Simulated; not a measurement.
# Sc4Sn4Mg2, r2SCAN: a self-consistent calculation at fixed positions

Program: an electronic-structure code (development build), plane waves with its own PAW datasets. The cell is a known structure type with other elements put in, at an estimated volume, with no exact symmetry. It was generated, and needn't be a real material.

## Input

Lengths are in Å, energies in eV and positions fractional. Keys for the starting density, mixing and convergence are left out.

```yaml
crystal:
  lattice:
    - [7.40729178, 0.04040953, 0.0296232]
    - [0.04040953, 7.3732467, -0.03624121]
    - [0.01620959, -0.01983036, 4.01745193]
  atoms:
    - { symbol: Sc, position: [0.16473, 0.67774, 0.502313] }
    - { symbol: Sc, position: [0.323824, 0.176692, 0.499208] }
    - { symbol: Sc, position: [0.833551, 0.318713, 0.480015] }
    - { symbol: Sc, position: [0.667999, 0.827785, 0.498774] }
    - { symbol: Sn, position: [0.371581, 0.873114, 0.995708] }
    - { symbol: Sn, position: [0.130441, 0.381791, 0.994857] }
    - { symbol: Sn, position: [0.635152, 0.122358, 0.998414] }
    - { symbol: Sn, position: [0.875149, 0.632145, 0.999875] }
    - { symbol: Mg, position: [0.000324, 0.005604, 2.1e-05] }
    - { symbol: Mg, position: [0.502772, 0.50458, 0.98949] }
kpoints:
  mp_grid: { grid: [3, 3, 5], shift: [0.5, 0.0, 0.5] }
magnetization:
  spin_polarized: false
scf:
  occupations: { method: fermi_dirac }
  lower_state_search: "off"
hamiltonian:
  pseudopotentials: { kind: paw }
  xc: r2scan
basis:
  ecutwfc: 500
```

## Result

- Free energy: -36574.9220 eV per cell, -3657.4922 eV per atom (its zero depends on the PAW datasets)
- Energy extrapolated to zero smearing: -36574.8553 eV per cell
- Valence electrons: 120
- k-points at the start of the run: 23
- Spin: not polarised

Electrons near each atom are the smooth valence density's integral over a sphere (radii in Å: Sc 1.40, Sn 1.40, Mg 1.40). The spheres may overlap, only waves up to 11 Å⁻¹ are summed, and the values aren't ionic charges.

| Atom | Electrons |
|---|---|
| Sc 1 | 9.51 |
| Sc 2 | 9.47 |
| Sc 3 | 9.48 |
| Sc 4 | 9.51 |
| Sn 5 | 12.57 |
| Sn 6 | 12.61 |
| Sn 7 | 12.58 |
| Sn 8 | 12.59 |
| Mg 9 | 8.96 |
| Mg 10 | 8.92 |

Long-wave Fourier components of the smooth valence density, as its integral over the cell times exp(-iG·r), in electrons:

| h k l | d, Å | Re | Im |
|---|---|---|---|
| 1 0 0 | 7.407 | 1.19 | 0.01 |
| 0 1 0 | 7.373 | 0.64 | 0.76 |
| 1 1 0 | 5.254 | -12.4 | 0.64 |
| 1 -1 0 | 5.197 | -12.6 | 1.72 |
| 0 0 1 | 4.017 | 25.3 | 0.27 |
| 2 0 0 | 3.703 | -2.21 | -0.73 |
| 0 2 0 | 3.686 | -2.38 | -0.96 |
| 1 0 1 | 3.543 | 1.10 | -0.54 |
| 0 1 -1 | 3.542 | 0.48 | 1.02 |
| 1 0 -1 | 3.519 | -1.33 | 1.22 |
| 0 1 1 | 3.513 | -1.19 | 0.62 |
| 2 1 0 | 3.324 | -5.69 | 2.09 |
| 1 2 0 | 3.315 | 6.37 | -1.61 |
| 2 -1 0 | 3.295 | 3.15 | -1.14 |

This state isn't known to be the ground state.
